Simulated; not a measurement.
# F24Bi4Ag2, a composed functional: a self-consistent calculation at fixed positions

Program: an electronic-structure code (development build), plane waves with its own PAW datasets. The cell is a slab in vacuum. It was generated, and needn't be a real material.

## Input

Lengths are in Å, energies in eV and positions fractional. Keys for the starting density, mixing and convergence are left out.

```yaml
crystal:
  lattice:
    - [5.299287, 0.0, 0.0]
    - [2.369333, 5.12591, 0.0]
    - [0.0, 0.0, 33.74602902]
  atoms:
    - { symbol: F, position: [0.201911, 0.615683, 0.45615898] }
    - { symbol: F, position: [0.093067, 0.023035, 0.71913539] }
    - { symbol: F, position: [0.6307, 0.90793, 0.34390267] }
    - { symbol: F, position: [0.457785, 0.367639, 0.60162932] }
    - { symbol: F, position: [0.999491, 0.161911, 0.47653518] }
    - { symbol: F, position: [0.824582, 0.609505, 0.72578798] }
    - { symbol: F, position: [0.814472, 0.338064, 0.32735176] }
    - { symbol: F, position: [0.678089, 0.795983, 0.58446919] }
    - { symbol: F, position: [0.581916, 0.105981, 0.43956478] }
    - { symbol: F, position: [0.392847, 0.559485, 0.68663478] }
    - { symbol: F, position: [0.23509, 0.423478, 0.37083768] }
    - { symbol: F, position: [0.083574, 0.93553, 0.62441197] }
    - { symbol: F, position: [0.581669, 0.698282, 0.4934909] }
    - { symbol: F, position: [0.396104, 0.170019, 0.74811851] }
    - { symbol: F, position: [0.168794, 0.886969, 0.31200087] }
    - { symbol: F, position: [0.067825, 0.315174, 0.56561204] }
    - { symbol: Bi, position: [0.576874, 0.387784, 0.45601308] }
    - { symbol: Bi, position: [0.429016, 0.845693, 0.71657183] }
    - { symbol: Bi, position: [0.199236, 0.15934, 0.35335209] }
    - { symbol: Bi, position: [0.049303, 0.636185, 0.59709459] }
    - { symbol: F, position: [0.664769, 0.798113, 0.25188149] }
    - { symbol: F, position: [0.548155, 0.236319, 0.51475369] }
    - { symbol: F, position: [0.274393, 0.336209, 0.29465877] }
    - { symbol: F, position: [0.152235, 0.763783, 0.5410466] }
    - { symbol: F, position: [0.695234, 0.561654, 0.41565346] }
    - { symbol: F, position: [0.552723, 0.987378, 0.67282379] }
    - { symbol: F, position: [0.105449, 0.020793, 0.39297262] }
    - { symbol: F, position: [0.965628, 0.492792, 0.64711205] }
    - { symbol: Ag, position: [0.478325, 0.518342, 0.2710176] }
    - { symbol: Ag, position: [0.331699, 0.03361, 0.52705605] }
kpoints:
  mp_grid: { grid: [4, 4, 1], shift: [0.0, 0.0, 0.0] }
magnetization:
  spin_polarized: false
scf:
  occupations: { method: fermi_dirac, width: 0.0102 }
  lower_state_search: "off"
hamiltonian:
  pseudopotentials: { kind: paw }
  xc:
    exchange: { pbe: { weight: 1.0, kappa: 0.578, mu: 0.2141 } }
    correlation: pbesol
efield:
  axis: 3
  dipole_correction: true
  amplitude: -0.278
basis:
  ecutwfc: 420
```

## Result

- Free energy: -84113.5748 eV per cell, -2803.7858 eV per atom (its zero depends on the PAW datasets)
- Energy extrapolated to zero smearing: -84113.5702 eV per cell
- Valence electrons: 266
- k-points at the start of the run: 10
- Spin: not polarised

Electrons near each atom are the smooth valence density's integral over a sphere (radii in Å: F 0.96, Bi 1.40, Ag 1.40). The spheres may overlap, only waves up to 11 Å⁻¹ are summed, and the values aren't ionic charges.

| Atom | Electrons |
|---|---|
| F 1 | 6.74 |
| F 2 | 6.98 |
| F 3 | 6.59 |
| F 4 | 6.61 |
| F 5 | 6.64 |
| F 6 | 6.63 |
| F 7 | 6.66 |
| F 8 | 6.76 |
| F 9 | 6.94 |
| F 10 | 6.65 |
| F 11 | 6.92 |
| F 12 | 6.64 |
| F 13 | 6.65 |
| F 14 | 6.64 |
| F 15 | 6.60 |
| F 16 | 6.69 |
| Bi 17 | 14.06 |
| Bi 18 | 14.20 |
| Bi 19 | 14.23 |
| Bi 20 | 13.35 |
| F 21 | 6.48 |
| F 22 | 6.68 |
| F 23 | 6.67 |
| F 24 | 6.64 |
| F 25 | 6.69 |
| F 26 | 6.71 |
| F 27 | 6.87 |
| F 28 | 6.65 |
| Ag 29 | 17.73 |
| Ag 30 | 18.01 |

Long-wave Fourier components of the smooth valence density, as the integral over the cell of the density times exp(-iG·r), in electrons:

| h k l | d, Å | Re | Im |
|---|---|---|---|
| 0 0 1 | 33.746 | -164 | -2.39 |
| 0 0 2 | 16.873 | -3.20 | 0.55 |
| 0 0 3 | 11.249 | 40.0 | 5.34 |
| 0 0 4 | 8.437 | 26.4 | -11.4 |
| 0 0 5 | 6.749 | -42.3 | 12.3 |
| 0 0 6 | 5.624 | -9.86 | -3.06 |
| 0 1 0 | 5.126 | -1.43 | 0.04 |
| 0 1 1 | 5.068 | -22.6 | 23.9 |
| 0 1 -1 | 5.068 | 18.6 | -8.55 |
| 0 1 2 | 4.905 | 36.9 | -16.3 |
| 0 1 -2 | 4.905 | -23.7 | -15.7 |
| 0 0 7 | 4.821 | 27.7 | -13.6 |
| 1 0 0 | 4.810 | -32.9 | -36.0 |
| 1 0 1 | 4.762 | 14.9 | 33.8 |

This state isn't known to be the ground state.
